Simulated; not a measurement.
# Pt4Gd2, a composed functional: a self-consistent calculation at fixed positions

Program: an electronic-structure code (development build), plane waves with its own PAW datasets. The cell is a known structure type with other elements put in, at an estimated volume. It was generated, and needn't be a real material.

## Input

Lengths are in Å, energies in eV and positions fractional. Keys for the starting density, mixing and convergence are left out.

```yaml
crystal:
  lattice:
    - [0.0, 3.958422, 3.958422]
    - [3.958422, 0.0, 3.958422]
    - [3.958422, 3.958422, 0.0]
  atoms:
    - { symbol: Pt, position: [0.625, 0.625, 0.625] }
    - { symbol: Pt, position: [0.125, 0.625, 0.625] }
    - { symbol: Pt, position: [0.625, 0.625, 0.125] }
    - { symbol: Pt, position: [0.625, 0.125, 0.625] }
    - { symbol: Gd, position: [0.0, 0.0, 0.0] }
    - { symbol: Gd, position: [0.25, 0.25, 0.25] }
kpoints:
  mp_grid: { grid: [2, 2, 2], shift: [0, 0, 0] }
magnetization:
  spin_polarized: false
scf:
  occupations: { method: fermi_dirac }
hamiltonian:
  pseudopotentials: { kind: paw }
  xc:
    exchange: pbe
    correlation: pbe
    exx: { coeff: 0.385, omega: 0.102 }
basis:
  ecutwfc: 420
```

## Result

The hybrid ran on the mesh above. Its free energy and density were then corrected to a 4×4×4 mesh, by adding the change that a PBE run showed between the two meshes.

- Free energy: -68764.3183 eV per cell, -11460.7197 eV per atom (its zero depends on the PAW datasets)
- Valence electrons: 108
- Spin: not polarised

Electrons near each atom are the smooth valence density's integral over a sphere (radii in Å: Pt 1.40, Gd 1.40). The spheres may overlap, only waves up to 11 Å⁻¹ are summed, and the values aren't ionic charges.

| Atom | Electrons |
|---|---|
| Pt 1 | 17.04 |
| Pt 2 | 17.04 |
| Pt 3 | 17.04 |
| Pt 4 | 17.04 |
| Gd 5 | 15.89 |
| Gd 6 | 15.89 |

Long-wave Fourier components of the smooth valence density, as its integral over the cell times exp(-iG·r), in electrons:

| h k l | d, Å | Re | Im |
|---|---|---|---|
| 0 1 0 | 4.571 | -6.59 | 6.59 |
| 1 0 0 | 4.571 | -6.59 | 6.59 |
| 0 0 1 | 4.571 | -6.59 | 6.59 |
| 1 1 1 | 4.571 | -6.59 | -6.59 |
| 0 1 -1 | 2.799 | 20.0 | 0.00 |
| 1 0 -1 | 2.799 | 20.0 | 0.00 |
| 1 2 1 | 2.799 | 20.0 | 0.00 |
| 1 -1 0 | 2.799 | 20.0 | 0.00 |
| 2 1 1 | 2.799 | 20.0 | 0.00 |
| 1 1 2 | 2.799 | 20.0 | 0.00 |
| 0 2 1 | 2.387 | 20.5 | 20.5 |
| 1 2 0 | 2.387 | 20.5 | 20.5 |
| 2 0 1 | 2.387 | 20.5 | 20.5 |
| 2 1 0 | 2.387 | 20.5 | 20.5 |

This state isn't known to be the ground state.
